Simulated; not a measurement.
# Pr4Cu4S8, PBE: a self-consistent calculation at fixed positions

Program: an electronic-structure code (development build), plane waves with its own PAW datasets. The cell is strained, with displaced atoms. It was generated, and needn't be a real material.

## Input

Lengths are in Å, energies in eV and positions fractional. Keys for the starting density, mixing and convergence are left out.

```yaml
crystal:
  lattice:
    - [6.573346, -0.007172, 0.002968]
    - [-0.007902, 7.248516, 0.004968]
    - [-1.036701, 0.005803, 6.823062]
  atoms:
    - { symbol: Pr, position: [0.815393, 0.06019, 0.201147] }
    - { symbol: Pr, position: [0.21145, 0.54785, 0.316893] }
    - { symbol: Pr, position: [0.183799, 0.965248, 0.799356] }
    - { symbol: Pr, position: [0.795752, 0.448324, 0.702774] }
    - { symbol: Cu, position: [0.435888, 0.153753, 0.43475] }
    - { symbol: Cu, position: [0.567725, 0.669444, 0.088644] }
    - { symbol: Cu, position: [0.592852, 0.857884, 0.548018] }
    - { symbol: Cu, position: [0.408487, 0.340445, 0.921412] }
    - { symbol: S, position: [0.416208, 0.615186, 0.742683] }
    - { symbol: S, position: [0.576691, 0.100126, 0.775255] }
    - { symbol: S, position: [0.582359, 0.379821, 0.282887] }
    - { symbol: S, position: [0.420945, 0.895342, 0.206134] }
    - { symbol: S, position: [0.092514, 0.244787, 0.500969] }
    - { symbol: S, position: [0.894687, 0.733671, 0.998522] }
    - { symbol: S, position: [0.929707, 0.768111, 0.496074] }
    - { symbol: S, position: [0.091501, 0.271899, 0.996475] }
kpoints:
  mp_grid: { grid: [3, 3, 3], shift: [0.5, 0.0, 0.0] }
magnetization:
  spin_polarized: false
scf:
  occupations: { method: fermi_dirac }
  lower_state_search: "off"
hamiltonian:
  pseudopotentials: { kind: paw }
  xc: pbe
basis:
  ecutwfc: 420
```

## Result

- Free energy: -61474.6734 eV per cell, -3842.1671 eV per atom (its zero depends on the PAW datasets)
- Energy extrapolated to zero smearing: -61473.6712 eV per cell
- Valence electrons: 176
- k-points at the start of the run: 14
- Spin: not polarised

Electrons near each atom are the smooth valence density's integral over a sphere (radii in Å: Pr 1.40, Cu 1.40, S 1.32). The spheres may overlap, only waves up to 11 Å⁻¹ are summed, and the values aren't ionic charges.

| Atom | Electrons |
|---|---|
| Pr 1 | 10.39 |
| Pr 2 | 10.40 |
| Pr 3 | 10.40 |
| Pr 4 | 10.37 |
| Cu 5 | 18.69 |
| Cu 6 | 18.74 |
| Cu 7 | 18.52 |
| Cu 8 | 18.64 |
| S 9 | 5.40 |
| S 10 | 5.44 |
| S 11 | 5.46 |
| S 12 | 5.52 |
| S 13 | 5.43 |
| S 14 | 5.38 |
| S 15 | 5.40 |
| S 16 | 5.46 |

Long-wave Fourier components of the smooth valence density, as its integral over the cell times exp(-iG·r), in electrons:

| h k l | d, Å | Re | Im |
|---|---|---|---|
| 0 1 0 | 7.248 | 3.29 | -2.11 |
| 0 0 1 | 6.824 | -2.61 | -2.03 |
| 1 0 0 | 6.499 | -49.0 | 0.02 |
| 1 0 -1 | 5.103 | -1.02 | -7.55 |
| 0 1 1 | 4.972 | -17.3 | -0.18 |
| 0 1 -1 | 4.965 | -26.8 | 1.05 |
| 1 -1 0 | 4.844 | 19.5 | 4.00 |
| 1 1 0 | 4.834 | -21.6 | 3.42 |
| 1 0 1 | 4.389 | 4.04 | -0.01 |
| 1 -1 -1 | 4.178 | 11.2 | 0.00 |
| 1 1 -1 | 4.168 | 17.7 | -3.93 |
| 1 -1 1 | 3.755 | 45.4 | 3.13 |
| 1 1 1 | 3.754 | 35.3 | -5.66 |
| 0 2 0 | 3.624 | -12.0 | 0.87 |

This state isn't known to be the ground state.
